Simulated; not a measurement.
# OsF4, a composed functional: a self-consistent calculation at fixed positions

Program: an electronic-structure code (development build), plane waves with its own PAW datasets. The system is an isolated atom, molecule or cluster in a periodic box.

## Input

Lengths are in Å, energies in eV and positions fractional. Keys for the starting density, mixing and convergence are left out.

```yaml
crystal:
  lattice:
    - [12.463572, 0.0, 0.0]
    - [0.0, 12.255638, 0.0]
    - [0.0, 0.0, 12.406871]
  atoms:
    - { symbol: Os, position: [0.474391123, 0.49386035, 0.52987284], spin: 2 }
    - { symbol: F, position: [0.474380679, 0.443432082, 0.377186355] }
    - { symbol: F, position: [0.624529583, 0.535853786, 0.56821666] }
    - { symbol: F, position: [0.420119135, 0.381840813, 0.622813645] }
    - { symbol: F, position: [0.375470417, 0.618159187, 0.543802444] }
kpoints:
  mp_grid: { grid: [1, 1, 1], shift: [0.0, 0.0, 0.0] }
magnetization:
  spin_polarized: true
scf:
  occupations: { method: methfessel_paxton, width: 0.018 }
hamiltonian:
  pseudopotentials: { kind: paw }
  xc: { exchange: r2scan, correlation: pbesol }
basis:
  ecutwfc: 500
```

## Result

- Free energy: -14649.4234 eV per cell, -2929.8847 eV per atom (its zero depends on the PAW datasets)
- Energy extrapolated to zero smearing: -14649.4234 eV per cell
- Valence electrons: 44
- k-points at the start of the run: 1
- Spin: collinear, with every site's spin moment under 0.01 μB

Electrons near each atom are the smooth valence density's integral over a sphere (radii in Å: Os 1.40, F 0.96). The spheres may overlap, only waves up to 11 Å⁻¹ are summed, and the values aren't ionic charges.

| Atom | Electrons |
|---|---|
| Os 1 | 14.63 |
| F 2 | 6.66 |
| F 3 | 6.65 |
| F 4 | 6.69 |
| F 5 | 6.67 |

Long-wave Fourier components of the smooth valence density, as its integral over the cell times exp(-iG·r), in electrons:

| h k l | d, Å | Re | Im |
|---|---|---|---|
| 1 0 0 | 12.464 | -37.7 | -6.88 |
| 0 0 1 | 12.407 | -37.8 | 7.58 |
| 0 1 0 | 12.256 | -38.6 | -1.43 |
| 1 0 1 | 8.793 | 33.5 | 0.24 |
| 1 0 -1 | 8.793 | 31.0 | 11.1 |
| 1 1 0 | 8.739 | 32.8 | 7.20 |
| 1 -1 0 | 8.739 | 33.8 | 1.97 |
| 0 1 1 | 8.719 | 33.1 | -6.17 |
| 0 1 -1 | 8.719 | 33.6 | 5.53 |
| 1 1 1 | 7.144 | -29.2 | -1.47 |
| 1 1 -1 | 7.144 | -28.5 | -7.91 |
| 1 -1 1 | 7.144 | -28.9 | 2.16 |
| 1 -1 -1 | 7.144 | -28.0 | -7.75 |
| 2 0 0 | 6.232 | 22.6 | 12.0 |

This state isn't known to be the ground state.
